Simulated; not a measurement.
# PONH3Br, PBE: a self-consistent calculation at fixed positions

Program: an electronic-structure code (development build), plane waves with its own PAW datasets. The system is an isolated atom, molecule or cluster in a periodic box.

## Input

Lengths are in Å, energies in eV and positions fractional. Keys for the starting density, mixing and convergence are left out.

```yaml
crystal:
  lattice:
    - [13.761262, 0.0, 0.0]
    - [0.0, 11.544937, 0.0]
    - [0.0, 0.0, 12.40332]
  atoms:
    - { symbol: P, position: [0.521651008, 0.475150462, 0.383995642] }
    - { symbol: O, position: [0.434243142, 0.412546268, 0.469154644] }
    - { symbol: "N", position: [0.418121695, 0.483972218, 0.550762426] }
    - { symbol: H, position: [0.514089401, 0.587453732, 0.419558648] }
    - { symbol: Br, position: [0.653896525, 0.421597506, 0.487439192] }
    - { symbol: H, position: [0.439667145, 0.437282429, 0.616004358] }
    - { symbol: H, position: [0.346103475, 0.497594124, 0.558396621] }
kpoints:
  mp_grid: { grid: [1, 1, 1], shift: [0.0, 0.0, 0.0] }
magnetization:
  spin_polarized: false
scf:
  occupations: { method: fermi_dirac }
  lower_state_search: "off"
hamiltonian:
  pseudopotentials: { kind: paw }
  xc: pbe
basis:
  ecutwfc: 420
```

## Result

- Free energy: -4536.2573 eV per cell, -648.0368 eV per atom (its zero depends on the PAW datasets)
- Energy extrapolated to zero smearing: -4536.2573 eV per cell
- Valence electrons: 26
- k-points at the start of the run: 1
- Spin: not polarised

Electrons near each atom are the smooth valence density's integral over a sphere (radii in Å: P 1.39, O 0.95, N 1.02, H 0.66, Br 1.40). The spheres may overlap, only waves up to 11 Å⁻¹ are summed, and the values aren't ionic charges.

| Atom | Electrons |
|---|---|
| P 1 | 5.07 |
| O 2 | 5.96 |
| N 3 | 5.73 |
| H 4 | 0.78 |
| Br 5 | 6.07 |
| H 6 | 0.98 |
| H 7 | 0.99 |

Long-wave Fourier components of the smooth valence density, as its integral over the cell times exp(-iG·r), in electrons:

| h k l | d, Å | Re | Im |
|---|---|---|---|
| 1 0 0 | 13.761 | -20.6 | 0.44 |
| 0 0 1 | 12.403 | -23.0 | -2.77 |
| 0 1 0 | 11.545 | -22.8 | -7.34 |
| 1 0 1 | 9.213 | 19.7 | 2.27 |
| 1 0 -1 | 9.213 | 16.4 | -2.94 |
| 1 1 0 | 8.845 | 19.1 | 5.48 |
| 1 -1 0 | 8.845 | 17.3 | -5.40 |
| 0 1 1 | 8.451 | 19.4 | 9.01 |
| 0 1 -1 | 8.451 | 20.9 | 4.47 |
| 1 1 1 | 7.201 | -17.7 | -7.41 |
| 1 1 -1 | 7.201 | -15.8 | -2.74 |
| 1 -1 1 | 7.201 | -17.1 | 2.85 |
| 1 -1 -1 | 7.201 | -12.9 | 6.89 |
| 2 0 0 | 6.881 | 9.24 | 2.73 |

This state isn't known to be the ground state.
